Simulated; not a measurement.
# Re8, r2SCAN: a self-consistent calculation at fixed positions

Program: an electronic-structure code (development build), plane waves with its own PAW datasets. The cell is strained, with displaced atoms. It was generated, and needn't be a real material.

## Input

Lengths are in Å, energies in eV and positions fractional. Keys for the starting density, mixing and convergence are left out.

```yaml
crystal:
  lattice:
    - [1.333308, 2.42268, -4.476558]
    - [-2.686295, 4.811024, -0.024507]
    - [1.29745, 2.35628, 4.429845]
  atoms:
    - { symbol: Re, position: [0.067138, 0.167348, 0.307334] }
    - { symbol: Re, position: [0.059989, 0.658536, 0.32776] }
    - { symbol: Re, position: [0.527192, 0.167691, 0.789035] }
    - { symbol: Re, position: [0.532726, 0.647033, 0.796343] }
    - { symbol: Re, position: [0.445004, 0.346641, 0.21037] }
    - { symbol: Re, position: [0.463263, 0.827353, 0.237171] }
    - { symbol: Re, position: [0.987432, 0.319435, 0.709354] }
    - { symbol: Re, position: [0.957502, 0.837205, 0.713204] }
kpoints:
  mp_grid: { grid: [4, 4, 5], shift: [0.0, 0.0, 0.5] }
magnetization:
  spin_polarized: false
scf:
  occupations: { method: fermi_dirac, width: 0.0227 }
  lower_state_search: "off"
hamiltonian:
  pseudopotentials: { kind: paw }
  xc: r2scan
basis:
  ecutwfc: 500
```

## Result

- Free energy: -87045.3176 eV per cell, -10880.6647 eV per atom (its zero depends on the PAW datasets)
- Energy extrapolated to zero smearing: -87045.3119 eV per cell
- Valence electrons: 120
- k-points at the start of the run: 42
- Spin: not polarised

Electrons near each atom are the smooth valence density's integral over a sphere (radii in Å: Re 1.40). The spheres may overlap, only waves up to 11 Å⁻¹ are summed, and the values aren't ionic charges.

| Atom | Electrons |
|---|---|
| Re 1 | 14.19 |
| Re 2 | 14.24 |
| Re 3 | 14.18 |
| Re 4 | 14.12 |
| Re 5 | 14.15 |
| Re 6 | 14.13 |
| Re 7 | 14.20 |
| Re 8 | 14.07 |

Long-wave Fourier components of the smooth valence density, as its integral over the cell times exp(-iG·r), in electrons:

| h k l | d, Å | Re | Im |
|---|---|---|---|
| 0 1 0 | 4.673 | -1.87 | -1.04 |
| 1 0 -1 | 4.453 | -1.18 | 0.20 |
| 1 1 0 | 4.248 | -0.87 | 0.49 |
| 0 1 1 | 4.195 | 0.57 | -0.71 |
| 1 0 0 | 4.130 | -0.81 | -6.85 |
| 0 0 1 | 4.081 | -4.84 | 0.90 |
| 1 -1 -1 | 3.224 | 0.82 | -2.18 |
| 1 1 -1 | 3.224 | 3.02 | -0.53 |
| 1 1 1 | 2.725 | -0.02 | 0.98 |
| 1 2 0 | 2.637 | -2.96 | 2.71 |
| 0 2 1 | 2.625 | 4.07 | 0.43 |
| 1 -1 0 | 2.553 | 3.47 | 1.73 |
| 0 1 -1 | 2.542 | -1.54 | -1.84 |
| 2 1 -1 | 2.541 | 0.68 | 0.22 |

This state isn't known to be the ground state.
